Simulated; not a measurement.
# La3Os2O10, PBE: a self-consistent calculation at fixed positions

Program: an electronic-structure code (development build), plane waves with its own PAW datasets. The cell is strained, with displaced atoms. It was generated, and needn't be a real material.

## Input

Lengths are in Å, energies in eV and positions fractional. Keys for the starting density, mixing and convergence are left out.

```yaml
crystal:
  lattice:
    - [3.99236, 3.934626, 0.00043]
    - [4.07327, -4.015008, -0.027267]
    - [3.107898, -0.052582, -6.469997]
  atoms:
    - { symbol: La, position: [0.492147, 0.506731, 0.980087] }
    - { symbol: La, position: [0.27891, 0.781674, 0.489901] }
    - { symbol: La, position: [0.782987, 0.244804, 0.500583] }
    - { symbol: Os, position: [0.147861, 0.140812, 0.817088] }
    - { symbol: Os, position: [0.88349, 0.87696, 0.213821] }
    - { symbol: O, position: [0.883085, 0.860675, 0.873102] }
    - { symbol: O, position: [0.144754, 0.132774, 0.09588] }
    - { symbol: O, position: [0.38842, 0.88629, 0.795152] }
    - { symbol: O, position: [0.132769, 0.602872, 0.201622] }
    - { symbol: O, position: [0.613517, 0.106976, 0.208358] }
    - { symbol: O, position: [0.898238, 0.379016, 0.79042] }
    - { symbol: O, position: [0.427132, 0.390766, 0.707926] }
    - { symbol: O, position: [0.596069, 0.590455, 0.301612] }
    - { symbol: O, position: [0.172286, 0.184172, 0.524185] }
    - { symbol: O, position: [0.832396, 0.829163, 0.476096] }
kpoints:
  mp_grid: { grid: [4, 4, 3], shift: [0.5, 0.5, 0.0] }
magnetization:
  spin_polarized: false
scf:
  occupations: { method: fermi_dirac }
  lower_state_search: "off"
hamiltonian:
  pseudopotentials: { kind: paw }
  xc: pbe
basis:
  ecutwfc: 420
```

## Result

- Free energy: -47200.9773 eV per cell, -3146.7318 eV per atom (its zero depends on the PAW datasets)
- Energy extrapolated to zero smearing: -47200.8654 eV per cell
- Valence electrons: 125
- k-points at the start of the run: 24
- Spin: not polarised

Electrons near each atom are the smooth valence density's integral over a sphere (radii in Å: La 1.40, Os 1.40, O 0.95). The spheres may overlap, only waves up to 11 Å⁻¹ are summed, and the values aren't ionic charges.

| Atom | Electrons |
|---|---|
| La 1 | 8.21 |
| La 2 | 8.19 |
| La 3 | 8.26 |
| Os 4 | 15.46 |
| Os 5 | 15.64 |
| O 6 | 5.53 |
| O 7 | 5.76 |
| O 8 | 5.67 |
| O 9 | 5.60 |
| O 10 | 5.62 |
| O 11 | 5.64 |
| O 12 | 5.76 |
| O 13 | 5.65 |
| O 14 | 5.72 |
| O 15 | 5.83 |

Long-wave Fourier components of the smooth valence density, as its integral over the cell times exp(-iG·r), in electrons:

| h k l | d, Å | Re | Im |
|---|---|---|---|
| 0 0 1 | 6.460 | 0.57 | 0.67 |
| 0 1 0 | 5.401 | 14.7 | -1.67 |
| 1 0 0 | 5.320 | 12.9 | -2.86 |
| 0 1 1 | 5.038 | 19.9 | -3.03 |
| 1 0 1 | 4.940 | 19.2 | -5.88 |
| 1 1 1 | 3.993 | 22.4 | -1.56 |
| 1 -1 0 | 3.974 | 26.4 | 0.61 |
| 1 1 0 | 3.629 | 8.04 | -2.18 |
| 0 1 -1 | 3.601 | -15.9 | -0.10 |
| 1 0 -1 | 3.589 | -13.5 | -2.27 |
| 1 -1 -1 | 3.395 | 8.80 | -1.95 |
| 1 -1 1 | 3.375 | 11.7 | -0.24 |
| 0 1 2 | 3.289 | -6.89 | -1.03 |
| 1 0 2 | 3.252 | -4.91 | -2.10 |

This state isn't known to be the ground state.
